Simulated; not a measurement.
# SnLiMgZr, PBE: a self-consistent calculation at fixed positions

Program: an electronic-structure code (development build), plane waves with its own PAW datasets. The cell is a known structure type with other elements put in, then strained and with its atoms displaced. It was generated, and needn't be a real material.

## Input

Lengths are in Å, energies in eV and positions fractional. Keys for the starting density, mixing and convergence are left out.

```yaml
crystal:
  lattice:
    - [-0.046052, 3.26726, 3.317784]
    - [3.28598, 0.028963, 3.24277]
    - [3.273718, 3.179984, 0.041224]
  atoms:
    - { symbol: Sn, position: [0.052051, 0.994899, 0.026423] }
    - { symbol: Li, position: [0.770334, 0.679749, 0.839395] }
    - { symbol: Mg, position: [0.461538, 0.490791, 0.49198] }
    - { symbol: Zr, position: [0.277393, 0.191471, 0.245584] }
kpoints:
  mp_grid: { grid: [5, 5, 5], shift: [0.0, 0.0, 0.5] }
magnetization:
  spin_polarized: false
scf:
  occupations: { method: fermi_dirac }
  lower_state_search: "off"
hamiltonian:
  pseudopotentials: { kind: paw }
  xc: pbe
basis:
  ecutwfc: 420
```

## Result

- Free energy: -12334.8940 eV per cell, -3083.7235 eV per atom (its zero depends on the PAW datasets)
- Energy extrapolated to zero smearing: -12334.8460 eV per cell
- Valence electrons: 39
- k-points at the start of the run: 63
- Spin: not polarised

Electrons near each atom are the smooth valence density's integral over a sphere (radii in Å: Sn 1.40, Li 1.40, Mg 1.40, Zr 1.40). The spheres may overlap, only waves up to 11 Å⁻¹ are summed, and the values aren't ionic charges.

| Atom | Electrons |
|---|---|
| Sn 1 | 12.68 |
| Li 2 | 3.07 |
| Mg 3 | 9.32 |
| Zr 4 | 10.45 |

Long-wave Fourier components of the smooth valence density, as its integral over the cell times exp(-iG·r), in electrons:

| h k l | d, Å | Re | Im |
|---|---|---|---|
| 1 0 0 | 3.841 | 0.64 | -10.4 |
| 1 1 1 | 3.770 | -0.91 | -1.80 |
| 0 1 0 | 3.724 | 3.64 | -5.11 |
| 0 0 1 | 3.704 | 3.10 | -7.58 |
| 0 1 1 | 3.302 | 8.08 | -2.75 |
| 1 1 0 | 3.258 | 7.14 | -2.31 |
| 1 0 1 | 3.207 | 6.77 | 0.17 |
| 1 0 -1 | 2.331 | 18.0 | 0.01 |
| 2 1 1 | 2.328 | 15.2 | -1.32 |
| 1 -1 0 | 2.321 | 17.0 | -4.08 |
| 1 2 1 | 2.308 | 16.2 | 2.40 |
| 1 1 2 | 2.281 | 15.5 | -1.36 |
| 0 1 -1 | 2.246 | 16.6 | 3.88 |
| 1 -1 -1 | 2.006 | 1.15 | -0.48 |

This state isn't known to be the ground state.
